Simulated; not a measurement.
# Cs3SiF6, r2SCAN: a self-consistent calculation at fixed positions

Program: an electronic-structure code (development build), plane waves with its own PAW datasets. The cell is a known structure type with other elements put in, at an estimated volume. It was generated, and needn't be a real material.

## Input

Lengths are in Å, energies in eV and positions fractional. Keys for the starting density, mixing and convergence are left out.

```yaml
crystal:
  lattice:
    - [0.0, 4.736431, 4.736431]
    - [4.736431, 0.0, 4.736431]
    - [4.736431, 4.736431, 0.0]
  atoms:
    - { symbol: Cs, position: [0.75, 0.75, 0.75] }
    - { symbol: Cs, position: [0.25, 0.25, 0.25] }
    - { symbol: Cs, position: [0.0, 0.0, 0.0] }
    - { symbol: Si, position: [0.5, 0.5, 0.5] }
    - { symbol: F, position: [0.2965, 0.7035, 0.7035] }
    - { symbol: F, position: [0.7035, 0.2965, 0.7035] }
    - { symbol: F, position: [0.7035, 0.2965, 0.2965] }
    - { symbol: F, position: [0.2965, 0.7035, 0.2965] }
    - { symbol: F, position: [0.7035, 0.7035, 0.2965] }
    - { symbol: F, position: [0.2965, 0.2965, 0.7035] }
kpoints:
  mp_grid: { grid: [4, 4, 4], shift: [0.0, 0.0, 0.0] }
magnetization:
  spin_polarized: false
scf:
  occupations: { method: cold, width: 0.1197 }
  lower_state_search: "off"
hamiltonian:
  pseudopotentials: { kind: paw }
  xc: r2scan
basis:
  ecutwfc: 500
```

## Result

- Free energy: -22565.7640 eV per cell, -2256.5764 eV per atom (its zero depends on the PAW datasets)
- Energy extrapolated to zero smearing: -22565.7568 eV per cell
- Valence electrons: 73
- k-points at the start of the run: 8
- Spin: not polarised

Electrons near each atom are the smooth valence density's integral over a sphere (radii in Å: Cs 1.40, Si 1.40, F 0.96). The spheres may overlap, only waves up to 11 Å⁻¹ are summed, and the values aren't ionic charges.

| Atom | Electrons |
|---|---|
| Cs 1 | 6.67 |
| Cs 2 | 6.67 |
| Cs 3 | 6.73 |
| Si 4 | 4.11 |
| F 5 | 6.73 |
| F 6 | 6.73 |
| F 7 | 6.73 |
| F 8 | 6.73 |
| F 9 | 6.73 |
| F 10 | 6.73 |

Long-wave Fourier components of the smooth valence density, as its integral over the cell times exp(-iG·r), in electrons:

| h k l | d, Å | Re | Im |
|---|---|---|---|
| 0 0 1 | 5.469 | -7.66 | 0.00 |
| 0 1 0 | 5.469 | -7.66 | 0.00 |
| 1 0 0 | 5.469 | -7.66 | 0.00 |
| 1 1 1 | 5.469 | -7.66 | 0.00 |
| 0 1 1 | 4.736 | 11.7 | 0.00 |
| 1 0 1 | 4.736 | 11.7 | 0.00 |
| 1 1 0 | 4.736 | 11.7 | 0.00 |
| 0 1 -1 | 3.349 | 4.27 | 0.00 |
| 1 0 -1 | 3.349 | 4.27 | 0.00 |
| 1 1 2 | 3.349 | 4.27 | 0.00 |
| 1 2 1 | 3.349 | 4.27 | 0.00 |
| 1 -1 0 | 3.349 | 4.27 | 0.00 |
| 2 1 1 | 3.349 | 4.27 | 0.00 |
| 0 1 2 | 2.856 | 4.08 | 0.00 |

This state isn't known to be the ground state.
